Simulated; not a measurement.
# LaH2, HSE06: a self-consistent calculation at fixed positions

Program: an electronic-structure code (development build), plane waves with its own PAW datasets. The cell is a known structure type with other elements put in, at an estimated volume. It was generated, and needn't be a real material.

## Input

Lengths are in Å, energies in eV and positions fractional. Keys for the starting density, mixing and convergence are left out.

```yaml
crystal:
  lattice:
    - [0.0, 2.83101, 2.83101]
    - [2.83101, 0.0, 2.83101]
    - [2.83101, 2.83101, 0.0]
  atoms:
    - { symbol: La, position: [0.0, 0.0, 0.0] }
    - { symbol: H, position: [0.25, 0.25, 0.25] }
    - { symbol: H, position: [0.75, 0.75, 0.75] }
kpoints:
  mp_grid: { grid: [3, 3, 3], shift: [0, 0, 0] }
magnetization:
  spin_polarized: false
scf:
  occupations: { method: cold, width: 0.0655 }
hamiltonian:
  pseudopotentials: { kind: paw }
  xc: hse06
basis:
  ecutwfc: 420
```

## Result

The hybrid ran on the mesh above. Its free energy and density were then corrected to a 6×6×6 mesh, by adding the change that a PBE run showed between the two meshes.

- Free energy: -6288.4870 eV per cell, -2096.1623 eV per atom (its zero depends on the PAW datasets)
- Valence electrons: 13
- k-points at the start of the run: 4
- Spin: not polarised

Electrons near each atom are the smooth valence density's integral over a sphere (radii in Å: La 1.40, H 0.66). The spheres may overlap, only waves up to 11 Å⁻¹ are summed, and the values aren't ionic charges.

| Atom | Electrons |
|---|---|
| La 1 | 8.12 |
| H 2 | 0.67 |
| H 3 | 0.67 |

Long-wave Fourier components of the smooth valence density, as its integral over the cell times exp(-iG·r), in electrons:

| h k l | d, Å | Re | Im |
|---|---|---|---|
| 1 1 1 | 3.269 | 4.50 | 0.00 |
| 0 0 1 | 3.269 | 4.50 | 0.00 |
| 0 1 0 | 3.269 | 4.50 | 0.00 |
| 1 0 0 | 3.269 | 4.50 | 0.00 |
| 0 1 1 | 2.831 | 2.13 | 0.00 |
| 1 0 1 | 2.831 | 2.13 | 0.00 |
| 1 1 0 | 2.831 | 2.13 | 0.00 |
| 1 1 2 | 2.002 | 2.42 | 0.00 |
| 1 -1 0 | 2.002 | 2.42 | 0.00 |
| 0 1 -1 | 2.002 | 2.42 | 0.00 |
| 1 0 -1 | 2.002 | 2.42 | 0.00 |
| 1 2 1 | 2.002 | 2.42 | 0.00 |
| 2 1 1 | 2.002 | 2.42 | 0.00 |
| 0 2 1 | 1.707 | 0.62 | 0.00 |

This state isn't known to be the ground state.
